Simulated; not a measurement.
# LuKS2, PBE: a self-consistent calculation at fixed positions

Program: an electronic-structure code (development build), plane waves with its own PAW datasets. The cell is strained, with displaced atoms. It was generated, and needn't be a real material.

## Input

Lengths are in Å, energies in eV and positions fractional. Keys for the starting density, mixing and convergence are left out.

```yaml
crystal:
  lattice:
    - [3.935459, 0.082519, -0.144728]
    - [-1.896266, 3.481723, 0.109883]
    - [-2.211094, 1.213048, 6.921207]
  atoms:
    - { symbol: Lu, position: [0.503161, 0.490962, 0.506812] }
    - { symbol: K, position: [0.03405, 0.966337, 0.018618] }
    - { symbol: S, position: [0.222104, 0.77963, 0.694922] }
    - { symbol: S, position: [0.695474, 0.213874, 0.303518] }
kpoints:
  mp_grid: { grid: [5, 5, 3], shift: [0.0, 0.0, 0.0] }
magnetization:
  spin_polarized: false
scf:
  occupations: { method: fermi_dirac }
  lower_state_search: "off"
hamiltonian:
  pseudopotentials: { kind: paw }
  xc: pbe
basis:
  ecutwfc: 420
```

## Result

- Free energy: -18081.2861 eV per cell, -4520.3215 eV per atom (its zero depends on the PAW datasets)
- Energy extrapolated to zero smearing: -18081.2861 eV per cell
- Valence electrons: 46
- k-points at the start of the run: 38
- Spin: not polarised

Electrons near each atom are the smooth valence density's integral over a sphere (radii in Å: Lu 1.40, K 1.40, S 1.32). The spheres may overlap, only waves up to 11 Å⁻¹ are summed, and the values aren't ionic charges.

| Atom | Electrons |
|---|---|
| Lu 1 | 22.93 |
| K 2 | 7.92 |
| S 3 | 5.47 |
| S 4 | 5.48 |

Long-wave Fourier components of the smooth valence density, as its integral over the cell times exp(-iG·r), in electrons:

| h k l | d, Å | Re | Im |
|---|---|---|---|
| 0 0 1 | 6.820 | -18.5 | 0.04 |
| 0 1 0 | 3.455 | -11.5 | 0.17 |
| 1 0 0 | 3.410 | -13.4 | -0.96 |
| 0 0 2 | 3.410 | 18.7 | -2.92 |
| 1 -1 -1 | 3.365 | -11.5 | -0.74 |
| 1 0 -1 | 3.362 | 18.0 | -1.63 |
| 0 1 1 | 3.354 | 17.3 | 0.62 |
| 1 -1 0 | 3.127 | 16.7 | -4.91 |
| 1 -1 -2 | 2.918 | 26.0 | 0.21 |
| 0 1 -1 | 2.867 | 25.5 | 3.29 |
| 1 0 1 | 2.812 | 25.5 | -1.33 |
| 1 0 -2 | 2.732 | -8.56 | -0.18 |
| 0 1 2 | 2.702 | -9.53 | 0.44 |
| 1 -1 1 | 2.507 | -10.0 | 0.10 |

This state isn't known to be the ground state.
